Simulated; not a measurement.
# S4Fe2, HSE06: a self-consistent calculation at fixed positions

Program: an electronic-structure code (development build), plane waves with its own PAW datasets. The cell is a known structure type with other elements put in, then strained and with its atoms displaced. It was generated, and needn't be a real material.

## Input

Lengths are in Å, energies in eV and positions fractional. Keys for the starting density, mixing and convergence are left out.

```yaml
crystal:
  lattice:
    - [1.587962, 2.685709, -0.022261]
    - [-1.59564, 2.690142, 0.046398]
    - [-0.269374, 0.054675, 12.065684]
  atoms:
    - { symbol: S, position: [0.335737, 0.393006, 0.615766] }
    - { symbol: S, position: [0.6123, 0.685867, 0.11826] }
    - { symbol: S, position: [0.362889, 0.32688, 0.881846] }
    - { symbol: S, position: [0.638778, 0.673732, 0.366275] }
    - { symbol: Fe, position: [0.34961, 0.310955, 0.252461] }
    - { symbol: Fe, position: [0.632738, 0.732023, 0.740357] }
kpoints:
  mp_grid: { grid: [4, 4, 1], shift: [0, 0, 0] }
magnetization:
  spin_polarized: false
scf:
  occupations: { method: gaussian, width: 0.0181 }
hamiltonian:
  pseudopotentials: { kind: paw }
  xc: hse06
basis:
  ecutwfc: 420
```

## Result

The hybrid ran on the mesh above. Its free energy and density were then corrected to a 7×7×2 mesh, by adding the change that a PBE run showed between the two meshes.

- Free energy: -12565.0499 eV per cell, -2094.1750 eV per atom (its zero depends on the PAW datasets)
- Valence electrons: 56
- k-points at the start of the run: 10
- Spin: not polarised

Electrons near each atom are the smooth valence density's integral over a sphere (radii in Å: S 1.32, Fe 1.40). The spheres may overlap, only waves up to 11 Å⁻¹ are summed, and the values aren't ionic charges.

| Atom | Electrons |
|---|---|
| S 1 | 5.24 |
| S 2 | 5.15 |
| S 3 | 5.09 |
| S 4 | 5.37 |
| Fe 5 | 16.05 |
| Fe 6 | 15.74 |

Long-wave Fourier components of the smooth valence density, as its integral over the cell times exp(-iG·r), in electrons:

| h k l | d, Å | Re | Im |
|---|---|---|---|
| 0 0 1 | 12.057 | -0.86 | -0.49 |
| 0 0 2 | 6.028 | -28.0 | -1.30 |
| 0 0 3 | 4.019 | 3.61 | 1.13 |
| 0 0 4 | 3.014 | 12.5 | 0.90 |
| 0 1 0 | 2.741 | -9.84 | 1.35 |
| 1 0 0 | 2.735 | -19.1 | -1.19 |
| 0 1 1 | 2.697 | -15.0 | 1.62 |
| 1 1 0 | 2.688 | -15.2 | 1.08 |
| 1 0 -1 | 2.686 | 12.3 | 0.21 |
| 0 1 -1 | 2.648 | 16.3 | -3.04 |
| 1 0 1 | 2.648 | -12.0 | -0.70 |
| 1 1 1 | 2.628 | 11.9 | -0.98 |
| 1 1 -1 | 2.619 | -11.3 | 1.08 |
| 0 1 2 | 2.536 | 6.76 | -0.42 |

This state isn't known to be the ground state.
